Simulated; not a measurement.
# Na5SCoO2As2Au2Ca2, a composed functional: a self-consistent calculation at fixed positions

Program: an electronic-structure code (development build), plane waves with its own PAW datasets. The cell is a stack of two films. It was generated, and needn't be a real material.

## Input

Lengths are in Å, energies in eV and positions fractional. Keys for the starting density, mixing and convergence are left out.

```yaml
crystal:
  lattice:
    - [8.088029, -0.233573, 0.007198]
    - [-0.129658, 4.365651, -0.04096]
    - [0.008378, -0.085878, 9.781165]
  atoms:
    - { symbol: Na, position: [0.349274, 0.171045, 0.127277] }
    - { symbol: S, position: [0.32798, 0.660696, 0.391098] }
    - { symbol: Na, position: [0.084496, 0.169569, 0.386881] }
    - { symbol: Na, position: [0.090063, 0.683924, 0.133187] }
    - { symbol: Na, position: [0.598969, 0.132638, 0.38678] }
    - { symbol: Na, position: [0.593231, 0.657798, 0.12624] }
    - { symbol: Co, position: [0.837661, 0.159709, 0.121812] }
    - { symbol: O, position: [0.056136, 0.140182, 0.124067] }
    - { symbol: O, position: [0.623953, 0.145589, 0.118483] }
    - { symbol: As, position: [0.762291, 0.355944, 0.615011] }
    - { symbol: As, position: [0.261925, 0.831716, 0.741115] }
    - { symbol: Au, position: [0.25791, 0.339629, 0.622227] }
    - { symbol: Au, position: [0.746789, 0.827962, 0.745273] }
    - { symbol: Ca, position: [0.99372, 0.338324, 0.871795] }
    - { symbol: Ca, position: [0.495479, 0.352088, 0.878308] }
kpoints:
  mp_grid: { grid: [3, 4, 2], shift: [0.5, 0.0, 0.5] }
magnetization:
  spin_polarized: false
scf:
  occupations: { method: fermi_dirac }
  lower_state_search: "off"
hamiltonian:
  pseudopotentials: { kind: paw }
  xc: { exchange: r2scan, correlation: pbesol }
basis:
  ecutwfc: 500
```

## Result

- Free energy: -54386.1226 eV per cell, -3625.7415 eV per atom (its zero depends on the PAW datasets)
- Energy extrapolated to zero smearing: -54385.9470 eV per cell
- Valence electrons: 168
- k-points at the start of the run: 12
- Spin: not polarised

Electrons near each atom are the smooth valence density's integral over a sphere (radii in Å: Na 1.40, S 1.32, Co 1.39, O 0.95, As 1.40, Au 1.40, Ca 1.40). The spheres may overlap, only waves up to 11 Å⁻¹ are summed, and the values aren't ionic charges.

| Atom | Electrons |
|---|---|
| Na 1 | 8.37 |
| S 2 | 5.21 |
| Na 3 | 8.25 |
| Na 4 | 8.52 |
| Na 5 | 8.24 |
| Na 6 | 8.48 |
| Co 7 | 17.50 |
| O 8 | 5.71 |
| O 9 | 5.74 |
| As 10 | 14.09 |
| As 11 | 14.12 |
| Au 12 | 17.89 |
| Au 13 | 17.88 |
| Ca 14 | 8.34 |
| Ca 15 | 8.36 |

Long-wave Fourier components of the smooth valence density, as its integral over the cell times exp(-iG·r), in electrons:

| h k l | d, Å | Re | Im |
|---|---|---|---|
| 0 0 1 | 9.780 | 8.57 | 14.7 |
| 1 0 0 | 8.078 | 1.64 | 5.08 |
| 1 0 1 | 6.231 | 7.26 | 8.95 |
| 1 0 -1 | 6.225 | 2.01 | 15.5 |
| 0 0 2 | 4.890 | -23.2 | -45.0 |
| 0 1 0 | 4.360 | 6.95 | -32.9 |
| 1 0 2 | 4.185 | 8.21 | -7.10 |
| 1 0 -2 | 4.181 | -8.11 | 5.28 |
| 2 0 0 | 4.039 | -33.3 | -7.24 |
| 0 1 -1 | 4.009 | 23.6 | 17.5 |
| 0 1 1 | 3.955 | -7.12 | -11.2 |
| 1 -1 0 | 3.934 | -1.22 | 15.0 |
| 1 1 0 | 3.746 | 7.67 | 1.05 |
| 2 0 1 | 3.734 | 13.7 | -31.9 |

This state isn't known to be the ground state.
